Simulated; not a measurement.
# Se4Na4K4, r2SCAN with spin-orbit coupling: a self-consistent calculation at fixed positions

Program: an electronic-structure code (development build), plane waves with its own PAW datasets. The cell matches entry 7222980 of the Crystallography Open Database, at 1.018 times its volume per atom.

## Input

Lengths are in Å, energies in eV and positions fractional. Keys for the starting density, mixing and convergence are left out.

```yaml
crystal:
  lattice:
    - [8.110993, 0.0, 0.0]
    - [0.0, 4.845672, 0.0]
    - [0.0, 0.0, 8.702493]
  atoms:
    - { symbol: Se, position: [0.2214, 0.25, 0.3956] }
    - { symbol: Se, position: [0.2786, 0.75, 0.8956] }
    - { symbol: Se, position: [0.7214, 0.25, 0.1044] }
    - { symbol: Se, position: [0.7786, 0.75, 0.6044] }
    - { symbol: Na, position: [0.353, 0.25, 0.0757] }
    - { symbol: Na, position: [0.147, 0.75, 0.5757] }
    - { symbol: Na, position: [0.853, 0.25, 0.4243] }
    - { symbol: Na, position: [0.647, 0.75, 0.9243] }
    - { symbol: K, position: [0.4867, 0.25, 0.6847] }
    - { symbol: K, position: [0.0133, 0.75, 0.1847] }
    - { symbol: K, position: [0.9867, 0.25, 0.8153] }
    - { symbol: K, position: [0.5133, 0.75, 0.3153] }
kpoints:
  mp_grid: { grid: [3, 4, 2], shift: [0.5, 0.0, 0.0] }
magnetization:
  noncollinear: true
  spin_orbit: true
scf:
  occupations: { method: fermi_dirac }
hamiltonian:
  pseudopotentials: { kind: paw_fr }
  xc: r2scan
basis:
  ecutwfc: 500
```

## Result

- Free energy: -34037.2255 eV per cell, -2836.4355 eV per atom (its zero depends on the PAW datasets)
- Energy extrapolated to zero smearing: -34037.2255 eV per cell
- Valence electrons: 136
- k-points at the start of the run: 12
- Spin: spinor wavefunctions, with every site's spin moment under 0.01 μB

Electrons near each atom are the smooth valence density's integral over a sphere (radii in Å: Se 1.40, Na 1.40, K 1.40). The spheres may overlap, only waves up to 11 Å⁻¹ are summed, and the values aren't ionic charges.

| Atom | Electrons |
|---|---|
| Se 1 | 15.04 |
| Se 2 | 15.04 |
| Se 3 | 15.04 |
| Se 4 | 15.04 |
| Na 5 | 8.25 |
| Na 6 | 8.25 |
| Na 7 | 8.25 |
| Na 8 | 8.25 |
| K 9 | 7.82 |
| K 10 | 7.82 |
| K 11 | 7.82 |
| K 12 | 7.82 |

Long-wave Fourier components of the smooth valence density, as the integral over the cell of the density times exp(-iG·r), in electrons:

| h k l | d, Å | Re | Im |
|---|---|---|---|
| 1 0 1 | 5.933 | -13.8 | 0.00 |
| 1 0 -1 | 5.933 | -13.8 | 0.00 |
| 0 0 2 | 4.351 | 13.4 | 0.00 |
| 0 1 1 | 4.234 | -22.4 | 0.00 |
| 0 1 -1 | 4.234 | 22.4 | 0.00 |
| 2 0 0 | 4.056 | -32.0 | 0.00 |
| 1 0 2 | 3.834 | 27.9 | 0.00 |
| 1 0 -2 | 3.834 | -27.9 | 0.00 |
| 1 1 1 | 3.753 | 19.4 | 0.00 |
| 1 1 -1 | 3.753 | 19.4 | 0.00 |
| 1 -1 1 | 3.753 | -19.4 | 0.00 |
| 1 -1 -1 | 3.753 | -19.4 | 0.00 |
| 2 0 1 | 3.676 | -1.65 | 0.00 |
| 2 0 -1 | 3.676 | 1.65 | 0.00 |

This state isn't known to be the ground state.
